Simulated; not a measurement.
# BaF6Cr, r2SCAN: a self-consistent calculation at fixed positions

Program: an electronic-structure code (development build), plane waves with its own PAW datasets. The cell matches entry 1525278 of the Crystallography Open Database, at 0.966 times its volume per atom.

## Input

Lengths are in Å, energies in eV and positions fractional. Keys for the starting density, mixing and convergence are left out.

```yaml
crystal:
  lattice:
    - [3.62171059, 2.09099422, 2.35154189]
    - [-3.62171059, 2.09099422, 2.35154189]
    - [0.0, -4.18198843, 2.35154189]
  atoms:
    - { symbol: Ba, position: [0.5, 0.5, 0.5] }
    - { symbol: F, position: [0.26, 0.897, 0.26] }
    - { symbol: F, position: [0.26, 0.26, 0.897] }
    - { symbol: F, position: [0.897, 0.26, 0.26] }
    - { symbol: F, position: [0.74, 0.103, 0.74] }
    - { symbol: F, position: [0.103, 0.74, 0.74] }
    - { symbol: F, position: [0.74, 0.74, 0.103] }
    - { symbol: Cr, position: [0.0, 0.0, 0.0] }
kpoints:
  mp_grid: { grid: [4, 4, 4], shift: [0.0, 0.0, 0.0] }
magnetization:
  spin_polarized: true
scf:
  occupations: { method: fermi_dirac, width: 0.022 }
hamiltonian:
  pseudopotentials: { kind: paw }
  xc: r2scan
basis:
  ecutwfc: 500
```

## Result

- Free energy: -14215.1841 eV per cell, -1776.8980 eV per atom (its zero depends on the PAW datasets)
- Energy extrapolated to zero smearing: -14215.1841 eV per cell
- Valence electrons: 66
- k-points at the start of the run: 36 (the crystal's symmetry wasn't imposed)
- Spin: collinear
- Total spin moment of the cell: about 2.0 μB

Electrons near each atom are the smooth valence density's integral over a sphere (radii in Å: Ba 1.40, F 0.96, Cr 1.40). The spheres may overlap, only waves up to 11 Å⁻¹ are summed, and the values aren't ionic charges. The spin moments are the program's own, from other spheres that don't overlap.

| Atom | Electrons | Spin moment, μB |
|---|---|---|
| Ba 1 | 7.31 | 0.00 |
| F 2 | 6.77 | 0.03 |
| F 3 | 6.76 | 0.01 |
| F 4 | 6.76 | 0.01 |
| F 5 | 6.77 | 0.03 |
| F 6 | 6.76 | 0.01 |
| F 7 | 6.76 | 0.01 |
| Cr 8 | 15.52 | 1.59 |

Long-wave Fourier components of the smooth valence density, as its integral over the cell times exp(-iG·r), in electrons:

| h k l | d, Å | Re | Im |
|---|---|---|---|
| 0 1 0 | 4.688 | 13.8 | 0.00 |
| 1 0 0 | 4.688 | 13.8 | 0.00 |
| 0 0 1 | 4.688 | 13.8 | 0.00 |
| 1 -1 0 | 3.622 | 11.0 | 0.00 |
| 0 1 -1 | 3.622 | 11.0 | 0.00 |
| 1 0 -1 | 3.622 | 11.0 | 0.00 |
| 0 1 1 | 3.075 | 14.0 | 0.00 |
| 1 0 1 | 3.075 | 14.0 | 0.00 |
| 1 1 0 | 3.075 | 14.0 | 0.00 |
| 1 -1 1 | 2.866 | 15.0 | 0.00 |
| 1 -1 -1 | 2.866 | 15.1 | 0.00 |
| 1 1 -1 | 2.866 | 15.1 | 0.00 |
| 1 1 1 | 2.352 | -18.7 | 0.00 |
| 0 2 0 | 2.344 | -6.38 | 0.00 |

This state isn't known to be the ground state.
